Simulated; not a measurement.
# Cs2Sb2O4, revPBE with spin-orbit coupling: a self-consistent calculation at fixed positions

Program: an electronic-structure code (development build), plane waves with its own PAW datasets. The cell is strained, with displaced atoms. It was generated, and needn't be a real material.

## Input

Lengths are in Å, energies in eV and positions fractional. Keys for the starting density, mixing and convergence are left out.

```yaml
crystal:
  lattice:
    - [3.980479, 4.800748, -0.041897]
    - [4.036736, -4.847391, 0.01971]
    - [2.92875, 0.012881, -4.67212]
  atoms:
    - { symbol: Cs, position: [0.651913, 0.356773, 0.755523] }
    - { symbol: Cs, position: [0.358037, 0.670643, 0.252606] }
    - { symbol: Sb, position: [0.069096, 0.929799, 0.760801] }
    - { symbol: Sb, position: [0.894676, 0.071024, 0.272112] }
    - { symbol: O, position: [0.784204, 0.878195, 0.71105] }
    - { symbol: O, position: [0.112719, 0.203239, 0.8302] }
    - { symbol: O, position: [0.204846, 0.117733, 0.30644] }
    - { symbol: O, position: [0.870917, 0.781703, 0.227733] }
kpoints:
  mp_grid: { grid: [3, 3, 4], shift: [0.0, 0.5, 0.5] }
magnetization:
  noncollinear: true
  spin_orbit: true
scf:
  occupations: { method: methfessel_paxton, width: 0.0561 }
hamiltonian:
  pseudopotentials: { kind: paw_fr }
  xc: revpbe
basis:
  ecutwfc: 420
```

## Result

- Free energy: -26625.6278 eV per cell, -3328.2035 eV per atom (its zero depends on the PAW datasets)
- Energy extrapolated to zero smearing: -26625.6278 eV per cell
- Valence electrons: 72
- k-points at the start of the run: 18
- Spin: spinor wavefunctions, with every site's spin moment under 0.01 μB

Electrons near each atom are the smooth valence density's integral over a sphere (radii in Å: Cs 1.40, Sb 1.40, O 0.95). The spheres may overlap, only waves up to 11 Å⁻¹ are summed, and the values aren't ionic charges.

| Atom | Electrons |
|---|---|
| Cs 1 | 6.73 |
| Cs 2 | 6.73 |
| Sb 3 | 13.77 |
| Sb 4 | 13.64 |
| O 5 | 5.80 |
| O 6 | 5.79 |
| O 7 | 5.71 |
| O 8 | 5.75 |

Long-wave Fourier components of the smooth valence density, as the integral over the cell of the density times exp(-iG·r), in electrons:

| h k l | d, Å | Re | Im |
|---|---|---|---|
| 0 1 0 | 5.591 | 26.4 | 0.79 |
| 1 0 0 | 5.504 | 24.3 | 3.09 |
| 1 -1 0 | 4.824 | 27.3 | 1.44 |
| 1 0 1 | 4.732 | 1.20 | -0.40 |
| 0 1 1 | 4.725 | -0.26 | -0.97 |
| 0 0 1 | 4.664 | -0.54 | -0.38 |
| 1 1 1 | 3.908 | 0.71 | -0.42 |
| 1 1 0 | 3.390 | 17.1 | 0.59 |
| 1 -1 1 | 3.374 | 13.0 | 1.03 |
| 1 -1 -1 | 3.332 | -12.9 | -2.52 |
| 0 2 1 | 3.049 | -27.4 | 2.82 |
| 2 0 1 | 3.024 | 28.4 | 0.69 |
| 0 1 -1 | 3.000 | -1.31 | -0.44 |
| 1 0 -1 | 2.971 | -1.05 | -2.39 |

This state isn't known to be the ground state.
